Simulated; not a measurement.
# Pt3Zn3Ba2O4, r2SCAN: a self-consistent calculation at fixed positions

Program: an electronic-structure code (development build), plane waves with its own PAW datasets. The cell is a stack of two films. It was generated, and needn't be a real material.

## Input

Lengths are in Å, energies in eV and positions fractional. Keys for the starting density, mixing and convergence are left out.

```yaml
crystal:
  lattice:
    - [3.723443, 0.046537, 0.003604]
    - [-0.049972, -3.959282, 0.013096]
    - [0.013209, -0.044703, 13.467897]
  atoms:
    - { symbol: Pt, position: [0.607026, 0.011489, 0.078478] }
    - { symbol: Pt, position: [0.593342, 0.484078, 0.223823] }
    - { symbol: Pt, position: [0.600568, 0.984113, 0.376735] }
    - { symbol: Zn, position: [0.106444, 0.500756, 0.066501] }
    - { symbol: Zn, position: [0.055135, 0.99241, 0.217331] }
    - { symbol: Zn, position: [0.124374, 0.536238, 0.381681] }
    - { symbol: Ba, position: [0.457375, 0.767668, 0.594689] }
    - { symbol: Ba, position: [0.955173, 0.249206, 0.846269] }
    - { symbol: O, position: [0.918937, 0.224319, 0.525308] }
    - { symbol: O, position: [0.4646, 0.75901, 0.778581] }
    - { symbol: O, position: [0.879537, 0.256445, 0.638884] }
    - { symbol: O, position: [0.449373, 0.743378, 0.904775] }
kpoints:
  mp_grid: { grid: [5, 5, 2], shift: [0.5, 0.0, 0.5] }
magnetization:
  spin_polarized: false
scf:
  occupations: { method: fermi_dirac }
  lower_state_search: "off"
hamiltonian:
  pseudopotentials: { kind: paw }
  xc: r2scan
basis:
  ecutwfc: 500
```

## Result

- Free energy: -61792.1065 eV per cell, -5149.3422 eV per atom (its zero depends on the PAW datasets)
- Energy extrapolated to zero smearing: -61792.0761 eV per cell
- Valence electrons: 134
- k-points at the start of the run: 25
- Spin: not polarised

Electrons near each atom are the smooth valence density's integral over a sphere (radii in Å: Pt 1.40, Zn 1.40, Ba 1.40, O 0.95). The spheres may overlap, only waves up to 11 Å⁻¹ are summed, and the values aren't ionic charges.

| Atom | Electrons |
|---|---|
| Pt 1 | 16.99 |
| Pt 2 | 17.02 |
| Pt 3 | 16.96 |
| Zn 4 | 11.21 |
| Zn 5 | 11.41 |
| Zn 6 | 11.26 |
| Ba 7 | 7.45 |
| Ba 8 | 7.37 |
| O 9 | 5.59 |
| O 10 | 5.54 |
| O 11 | 5.64 |
| O 12 | 5.48 |

Long-wave Fourier components of the smooth valence density, as its integral over the cell times exp(-iG·r), in electrons:

| h k l | d, Å | Re | Im |
|---|---|---|---|
| 0 0 1 | 13.468 | 4.12 | -34.4 |
| 0 0 2 | 6.734 | -6.56 | -4.17 |
| 0 0 3 | 4.489 | -0.60 | -8.55 |
| 0 1 0 | 3.958 | 5.30 | 1.86 |
| 0 1 1 | 3.804 | -1.86 | 1.54 |
| 0 1 -1 | 3.791 | -0.35 | 3.90 |
| 1 0 0 | 3.723 | -10.2 | 10.4 |
| 1 0 1 | 3.590 | 0.16 | 0.98 |
| 1 0 -1 | 3.586 | -9.12 | -5.98 |
| 0 1 2 | 3.422 | -4.68 | -3.12 |
| 0 1 -2 | 3.402 | 12.5 | -2.46 |
| 0 0 4 | 3.367 | -17.5 | -10.6 |
| 1 0 2 | 3.261 | 10.5 | -6.26 |
| 1 0 -2 | 3.255 | -1.13 | 1.87 |

This state isn't known to be the ground state.
